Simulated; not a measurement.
# TbGa2, r2SCAN: a self-consistent calculation at fixed positions

Program: an electronic-structure code (development build), plane waves with its own PAW datasets. The cell is a known structure type with other elements put in, then strained and with its atoms displaced. It was generated, and needn't be a real material.

## Input

Lengths are in Å, energies in eV and positions fractional. Keys for the starting density, mixing and convergence are left out.

```yaml
crystal:
  lattice:
    - [2.227712, 3.913077, 0.03526]
    - [-2.291998, 3.950192, -0.002412]
    - [0.031097, 0.015655, 3.760714]
  atoms:
    - { symbol: Tb, position: [0.002519, 0.983881, 0.991433] }
    - { symbol: Ga, position: [0.333584, 0.327709, 0.505614] }
    - { symbol: Ga, position: [0.662478, 0.658143, 0.497763] }
kpoints:
  mp_grid: { grid: [5, 5, 5], shift: [0.5, 0.0, 0.5] }
magnetization:
  spin_polarized: false
scf:
  occupations: { method: fermi_dirac, width: 0.0226 }
  lower_state_search: standard
hamiltonian:
  pseudopotentials: { kind: paw }
  xc: r2scan
basis:
  ecutwfc: 500
```

## Result

- Free energy: -17533.7191 eV per cell, -5844.5730 eV per atom (its zero depends on the PAW datasets)
- Energy extrapolated to zero smearing: -17533.7147 eV per cell
- Valence electrons: 45
- k-points at the start of the run: 63
- Spin: not polarised

Electrons near each atom are the smooth valence density's integral over a sphere (radii in Å: Tb 1.40, Ga 1.40). The spheres may overlap, only waves up to 11 Å⁻¹ are summed, and the values aren't ionic charges.

| Atom | Electrons |
|---|---|
| Tb 1 | 16.80 |
| Ga 2 | 12.05 |
| Ga 3 | 12.05 |

Long-wave Fourier components of the smooth valence density, as its integral over the cell times exp(-iG·r), in electrons:

| h k l | d, Å | Re | Im |
|---|---|---|---|
| 0 1 0 | 3.946 | 3.19 | 0.93 |
| 1 1 0 | 3.931 | 3.78 | 0.61 |
| 1 0 0 | 3.890 | 3.11 | -0.35 |
| 0 0 1 | 3.760 | -6.84 | 0.95 |
| 0 1 -1 | 2.736 | 19.0 | 0.97 |
| 1 0 1 | 2.729 | 19.8 | 0.42 |
| 1 1 1 | 2.729 | 18.4 | 1.84 |
| 0 1 1 | 2.708 | 19.5 | 1.94 |
| 1 1 -1 | 2.706 | 19.1 | 0.91 |
| 1 0 -1 | 2.679 | 18.8 | -0.54 |
| 1 2 0 | 2.284 | 24.1 | 3.22 |
| 1 -1 0 | 2.259 | 24.0 | -1.53 |
| 2 1 0 | 2.251 | 23.9 | 1.66 |
| 0 2 0 | 1.973 | 0.93 | 0.95 |

This state isn't known to be the ground state.
